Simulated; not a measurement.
# CeRh2Si2, r2SCAN: a self-consistent calculation at fixed positions

Program: an electronic-structure code (development build), plane waves with its own PAW datasets. The cell is a known structure type with other elements put in, at an estimated volume. It was generated, and needn't be a real material.

## Input

Lengths are in Å, energies in eV and positions fractional. Keys for the starting density, mixing and convergence are left out.

```yaml
crystal:
  lattice:
    - [0.0, 4.190274, 0.0]
    - [4.190274, 0.0, 0.0]
    - [2.095137, 2.095137, -4.767438]
  atoms:
    - { symbol: Ce, position: [0.0, 0.0, 0.0] }
    - { symbol: Rh, position: [0.75, 0.25, 0.5] }
    - { symbol: Rh, position: [0.25, 0.75, 0.5] }
    - { symbol: Si, position: [0.354, 0.354, 0.292] }
    - { symbol: Si, position: [0.646, 0.646, 0.708] }
kpoints:
  mp_grid: { grid: [5, 5, 4], shift: [0.5, 0.5, 0.5] }
magnetization:
  spin_polarized: false
scf:
  occupations: { method: fermi_dirac }
  lower_state_search: standard
hamiltonian:
  pseudopotentials: { kind: paw }
  xc: r2scan
basis:
  ecutwfc: 500
```

## Result

- Free energy: -20703.1965 eV per cell, -4140.6393 eV per atom (its zero depends on the PAW datasets)
- Energy extrapolated to zero smearing: -20703.0830 eV per cell
- Valence electrons: 54
- k-points at the start of the run: 30
- Spin: not polarised

Electrons near each atom are the smooth valence density's integral over a sphere (radii in Å: Ce 1.40, Rh 1.40, Si 1.40). The spheres may overlap, only waves up to 11 Å⁻¹ are summed, and the values aren't ionic charges.

| Atom | Electrons |
|---|---|
| Ce 1 | 9.29 |
| Rh 2 | 16.78 |
| Rh 3 | 16.78 |
| Si 4 | 4.01 |
| Si 5 | 4.01 |

Long-wave Fourier components of the smooth valence density, as its integral over the cell times exp(-iG·r), in electrons:

| h k l | d, Å | Re | Im |
|---|---|---|---|
| 0 0 1 | 4.767 | -21.4 | 0.00 |
| 0 1 0 | 3.836 | 4.15 | 0.00 |
| 0 1 1 | 3.836 | 4.15 | 0.00 |
| 1 0 0 | 3.836 | 4.15 | 0.00 |
| 1 0 1 | 3.836 | 4.15 | 0.00 |
| 1 1 1 | 2.963 | -14.9 | 0.00 |
| 1 -1 0 | 2.963 | -14.9 | 0.00 |
| 0 1 2 | 2.532 | 4.26 | 0.00 |
| 0 1 -1 | 2.532 | 4.26 | 0.00 |
| 1 0 2 | 2.532 | 4.26 | 0.00 |
| 1 0 -1 | 2.532 | 4.26 | 0.00 |
| 1 1 0 | 2.517 | 20.9 | 0.00 |
| 1 1 2 | 2.517 | 20.9 | 0.00 |
| 1 -1 1 | 2.517 | 20.9 | 0.00 |

This state isn't known to be the ground state.
